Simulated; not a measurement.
# Zn6Sn2, PBE with spin-orbit coupling: a self-consistent calculation at fixed positions

Program: an electronic-structure code (development build), plane waves with its own PAW datasets. The cell is a known structure type with other elements put in, then strained and with its atoms displaced. It was generated, and needn't be a real material.

## Input

Lengths are in Å, energies in eV and positions fractional. Keys for the starting density, mixing and convergence are left out.

```yaml
crystal:
  lattice:
    - [5.731631, -0.021722, -0.004274]
    - [-0.017398, 4.483121, -0.013595]
    - [-0.003713, -0.014744, 4.943865]
  atoms:
    - { symbol: Zn, position: [0.066722, 0.273986, 0.571326] }
    - { symbol: Zn, position: [0.517591, 0.208369, 0.624392] }
    - { symbol: Zn, position: [0.463478, 0.760456, 0.343324] }
    - { symbol: Zn, position: [0.97349, 0.733052, 0.259734] }
    - { symbol: Zn, position: [0.262084, 0.727265, 0.825586] }
    - { symbol: Zn, position: [0.708384, 0.260387, 0.145537] }
    - { symbol: Sn, position: [0.204729, 0.261895, 0.148269] }
    - { symbol: Sn, position: [0.703859, 0.670369, 0.870682] }
kpoints:
  mp_grid: { grid: [3, 4, 4], shift: [0.5, 0.5, 0.0] }
magnetization:
  noncollinear: true
  spin_orbit: true
scf:
  occupations: { method: fermi_dirac }
hamiltonian:
  pseudopotentials: { kind: paw_fr }
  xc: pbe
basis:
  ecutwfc: 420
```

## Result

- Free energy: -31962.4660 eV per cell, -3995.3083 eV per atom (its zero depends on the PAW datasets)
- Energy extrapolated to zero smearing: -31962.4107 eV per cell
- Valence electrons: 100
- k-points at the start of the run: 24
- Spin: spinor wavefunctions, with every site's spin moment under 0.01 μB

Electrons near each atom are the smooth valence density's integral over a sphere (radii in Å: Zn 1.40, Sn 1.40). The spheres may overlap, only waves up to 11 Å⁻¹ are summed, and the values aren't ionic charges.

| Atom | Electrons |
|---|---|
| Zn 1 | 11.55 |
| Zn 2 | 11.45 |
| Zn 3 | 11.40 |
| Zn 4 | 11.51 |
| Zn 5 | 11.46 |
| Zn 6 | 11.58 |
| Sn 7 | 12.60 |
| Sn 8 | 12.63 |

Long-wave Fourier components of the smooth valence density, as its integral over the cell times exp(-iG·r), in electrons:

| h k l | d, Å | Re | Im |
|---|---|---|---|
| 1 0 0 | 5.731 | -4.37 | -4.18 |
| 0 0 1 | 4.944 | 2.35 | -7.00 |
| 0 1 0 | 4.483 | -7.29 | -0.96 |
| 1 0 -1 | 3.746 | -0.79 | 13.2 |
| 1 0 1 | 3.741 | 3.39 | -1.47 |
| 1 -1 0 | 3.544 | -2.87 | 0.27 |
| 1 1 0 | 3.518 | -4.76 | -4.96 |
| 0 1 -1 | 3.331 | -3.42 | 9.02 |
| 0 1 1 | 3.311 | -6.48 | 5.55 |
| 1 -1 1 | 2.886 | 2.78 | -6.82 |
| 1 -1 -1 | 2.875 | 2.64 | -4.92 |
| 1 1 -1 | 2.874 | 2.71 | -0.50 |
| 2 0 0 | 2.866 | 0.20 | -13.0 |
| 1 1 1 | 2.859 | 6.48 | 2.27 |

This state isn't known to be the ground state.
